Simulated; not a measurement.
# O3GeH2, revPBE: a self-consistent calculation at fixed positions

Program: an electronic-structure code (development build), plane waves with its own PAW datasets. The system is an isolated atom, molecule or cluster in a periodic box.

## Input

Lengths are in Å, energies in eV and positions fractional. Keys for the starting density, mixing and convergence are left out.

```yaml
crystal:
  lattice:
    - [9.763994, 0.0, 0.0]
    - [0.0, 9.360194, 0.0]
    - [0.0, 0.0, 11.887168]
  atoms:
    - { symbol: O, position: [0.378300299, 0.567727378, 0.614265727], spin: 0.18 }
    - { symbol: O, position: [0.467555904, 0.612678643, 0.54601548], spin: -0.18 }
    - { symbol: Ge, position: [0.503300194, 0.486187604, 0.434895364], spin: 0.0 }
    - { symbol: O, position: [0.401955391, 0.468977402, 0.319153277], spin: -0.18 }
    - { symbol: H, position: [0.439046027, 0.516652795, 0.680846723] }
    - { symbol: H, position: [0.621699701, 0.387321357, 0.432273589] }
kpoints:
  mp_grid: { grid: [1, 1, 1], shift: [0.0, 0.0, 0.0] }
magnetization:
  spin_polarized: true
scf:
  occupations: { method: fermi_dirac, width: 0.0735 }
  lower_state_search: "off"
hamiltonian:
  pseudopotentials: { kind: paw }
  xc: revpbe
basis:
  ecutwfc: 420
total_charge: 1
```

## Result

- Free energy: -6023.2058 eV per cell, -1003.8676 eV per atom (its zero depends on the PAW datasets)
- Valence electrons: 33
- Spin: collinear
- Total spin moment of the cell: about -1.0 μB

Electrons near each atom are the smooth valence density's integral over a sphere (radii in Å: O 0.95, Ge 1.40, H 0.66). The spheres may overlap, only waves up to 11 Å⁻¹ are summed, and the values aren't ionic charges. The spin moments are the program's own, from other spheres that don't overlap.

| Atom | Electrons | Spin moment, μB |
|---|---|---|
| O 1 | 5.99 | -0.12 |
| O 2 | 6.01 | -0.11 |
| Ge 3 | 13.86 | 0.00 |
| O 4 | 5.44 | -0.45 |
| H 5 | 0.77 | 0.00 |
| H 6 | 0.66 | -0.02 |

Long-wave Fourier components of the smooth valence density, as its integral over the cell times exp(-iG·r), in electrons:

| h k l | d, Å | Re | Im |
|---|---|---|---|
| 0 0 1 | 11.887 | -25.5 | -4.80 |
| 1 0 0 | 9.764 | -28.7 | -8.07 |
| 0 1 0 | 9.360 | -29.5 | 3.43 |
| 1 0 1 | 7.545 | 23.0 | 9.52 |
| 1 0 -1 | 7.545 | 22.2 | 0.14 |
| 0 1 1 | 7.354 | 18.2 | 1.77 |
| 0 1 -1 | 7.354 | 27.0 | -8.51 |
| 1 1 0 | 6.757 | 27.8 | 4.26 |
| 1 -1 0 | 6.757 | 23.5 | 10.2 |
| 0 0 2 | 5.944 | 10.1 | 4.67 |
| 1 1 1 | 5.874 | -18.7 | -4.61 |
| 1 1 -1 | 5.874 | -25.5 | 2.01 |
| 1 -1 1 | 5.874 | -21.7 | -13.8 |
| 1 -1 -1 | 5.874 | -14.5 | -0.54 |

This state isn't known to be the ground state.
